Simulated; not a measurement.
# Ca2H2Br2, LDA with spin-orbit coupling: a self-consistent calculation at fixed positions

Program: an electronic-structure code (development build), plane waves with its own PAW datasets. The cell is a known structure type with other elements put in, then strained and with its atoms displaced. It was generated, and needn't be a real material.

## Input

Lengths are in Å, energies in eV and positions fractional. Keys for the starting density, mixing and convergence are left out.

```yaml
crystal:
  lattice:
    - [4.063381, 0.032025, 0.029572]
    - [0.032025, 4.014954, 0.040022]
    - [0.052685, 0.071304, 7.139646]
  atoms:
    - { symbol: Ca, position: [0.912651, 0.435013, 0.120184] }
    - { symbol: Ca, position: [0.479419, 0.999752, 0.894444] }
    - { symbol: H, position: [0.001416, 0.990791, 0.011234] }
    - { symbol: H, position: [0.548825, 0.502737, 0.009257] }
    - { symbol: Br, position: [0.999992, 0.474754, 0.72025] }
    - { symbol: Br, position: [0.573583, 0.027511, 0.295947] }
kpoints:
  mp_grid: { grid: [5, 5, 3], shift: [0.0, 0.0, 0.5] }
magnetization:
  noncollinear: true
  spin_orbit: true
scf:
  occupations: { method: fermi_dirac, width: 0.0564 }
hamiltonian:
  pseudopotentials: { kind: paw_fr }
  xc: lda
basis:
  ecutwfc: 420
```

## Result

- Free energy: -8971.3077 eV per cell, -1495.2179 eV per atom (its zero depends on the PAW datasets)
- Energy extrapolated to zero smearing: -8971.3077 eV per cell
- Valence electrons: 36
- k-points at the start of the run: 38
- Spin: spinor wavefunctions, with every site's spin moment under 0.01 μB

Electrons near each atom are the smooth valence density's integral over a sphere (radii in Å: Ca 1.40, H 0.66, Br 1.40). The spheres may overlap, only waves up to 11 Å⁻¹ are summed, and the values aren't ionic charges.

| Atom | Electrons |
|---|---|
| Ca 1 | 8.89 |
| Ca 2 | 8.57 |
| H 3 | 0.70 |
| H 4 | 0.74 |
| Br 5 | 6.10 |
| Br 6 | 6.18 |

Long-wave Fourier components of the smooth valence density, as its integral over the cell times exp(-iG·r), in electrons:

| h k l | d, Å | Re | Im |
|---|---|---|---|
| 0 0 1 | 7.138 | 12.4 | -0.61 |
| 1 0 0 | 4.063 | -0.42 | 4.99 |
| 0 1 0 | 4.014 | 0.52 | -4.13 |
| 0 0 2 | 3.569 | -2.84 | 0.25 |
| 1 0 1 | 3.553 | 3.76 | 0.93 |
| 0 1 1 | 3.529 | -1.42 | -0.80 |
| 1 0 -1 | 3.509 | -5.12 | 2.28 |
| 0 1 -1 | 3.470 | 2.14 | -2.23 |
| 1 1 0 | 2.878 | -11.6 | -4.21 |
| 1 -1 0 | 2.833 | -14.0 | -0.57 |
| 1 0 2 | 2.701 | 1.46 | -12.0 |
| 0 1 2 | 2.694 | -0.83 | 12.3 |
| 1 1 1 | 2.692 | -4.65 | -5.73 |
| 1 0 -2 | 2.662 | -4.12 | 10.4 |

This state isn't known to be the ground state.
